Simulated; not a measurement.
# Na2Br2Co2Se4Sn2, r2SCAN: a self-consistent calculation at fixed positions

Program: an electronic-structure code (development build), plane waves with its own PAW datasets. The cell is a stack of two films. It was generated, and needn't be a real material.

## Input

Lengths are in Å, energies in eV and positions fractional. Keys for the starting density, mixing and convergence are left out.

```yaml
crystal:
  lattice:
    - [3.907051, -0.018937, -0.034621]
    - [1.937123, 3.282139, -0.030421]
    - [-0.210933, -0.092235, 22.923184]
  atoms:
    - { symbol: Na, position: [0.28147, 0.719685, 0.044056] }
    - { symbol: Na, position: [0.632925, 0.039325, 0.227284] }
    - { symbol: Br, position: [0.980752, 0.381291, 0.133657] }
    - { symbol: Br, position: [0.340879, 0.692714, 0.320358] }
    - { symbol: Co, position: [0.156302, 0.701085, 0.70434] }
    - { symbol: Co, position: [0.516508, 0.0159, 0.397996] }
    - { symbol: Se, position: [0.82838, 0.363827, 0.656494] }
    - { symbol: Se, position: [0.820842, 0.40783, 0.95667] }
    - { symbol: Se, position: [0.791172, 0.396031, 0.765883] }
    - { symbol: Se, position: [0.862967, 0.367892, 0.46227] }
    - { symbol: Sn, position: [0.831665, 0.364175, 0.558383] }
    - { symbol: Sn, position: [0.805148, 0.414016, 0.862336] }
kpoints:
  mp_grid: { grid: [5, 6, 1], shift: [0.0, 0.5, 0.5] }
magnetization:
  spin_polarized: false
scf:
  occupations: { method: fermi_dirac, width: 0.0474 }
  lower_state_search: "off"
hamiltonian:
  pseudopotentials: { kind: paw }
  xc: r2scan
total_charge: 1
basis:
  ecutwfc: 500
```

## Result

- Free energy: -52821.4868 eV per cell, -4401.7906 eV per atom (its zero depends on the PAW datasets)
- Energy extrapolated to zero smearing: -52821.4431 eV per cell
- Valence electrons: 157
- k-points at the start of the run: 15
- Spin: not polarised

Electrons near each atom are the smooth valence density's integral over a sphere (radii in Å: Na 1.40, Br 1.40, Co 1.39, Se 1.40, Sn 1.40). The spheres may overlap, only waves up to 11 Å⁻¹ are summed, and the values aren't ionic charges.

| Atom | Electrons |
|---|---|
| Na 1 | 8.22 |
| Na 2 | 8.15 |
| Br 3 | 6.09 |
| Br 4 | 6.09 |
| Co 5 | 16.45 |
| Co 6 | 16.06 |
| Se 7 | 15.35 |
| Se 8 | 15.23 |
| Se 9 | 15.33 |
| Se 10 | 15.20 |
| Sn 11 | 12.52 |
| Sn 12 | 12.61 |

Long-wave Fourier components of the smooth valence density, as its integral over the cell times exp(-iG·r), in electrons:

| h k l | d, Å | Re | Im |
|---|---|---|---|
| 0 0 1 | 22.920 | -18.1 | 28.5 |
| 0 0 2 | 11.460 | -1.33 | 6.43 |
| 0 0 3 | 7.640 | 13.5 | -18.8 |
| 0 0 4 | 5.730 | 5.18 | 29.1 |
| 0 0 5 | 4.584 | 0.26 | -3.00 |
| 0 0 6 | 3.820 | -7.89 | -9.03 |
| 1 0 0 | 3.374 | 18.2 | 43.1 |
| 1 1 0 | 3.345 | 16.3 | -45.8 |
| 1 0 -1 | 3.344 | 19.3 | -36.8 |
| 1 0 1 | 3.333 | -14.9 | 22.8 |
| 1 1 -1 | 3.319 | -16.6 | -24.3 |
| 1 1 1 | 3.301 | 32.4 | 27.2 |
| 0 1 0 | 3.291 | -36.4 | -24.2 |
| 0 0 7 | 3.274 | 5.75 | 13.5 |

This state isn't known to be the ground state.
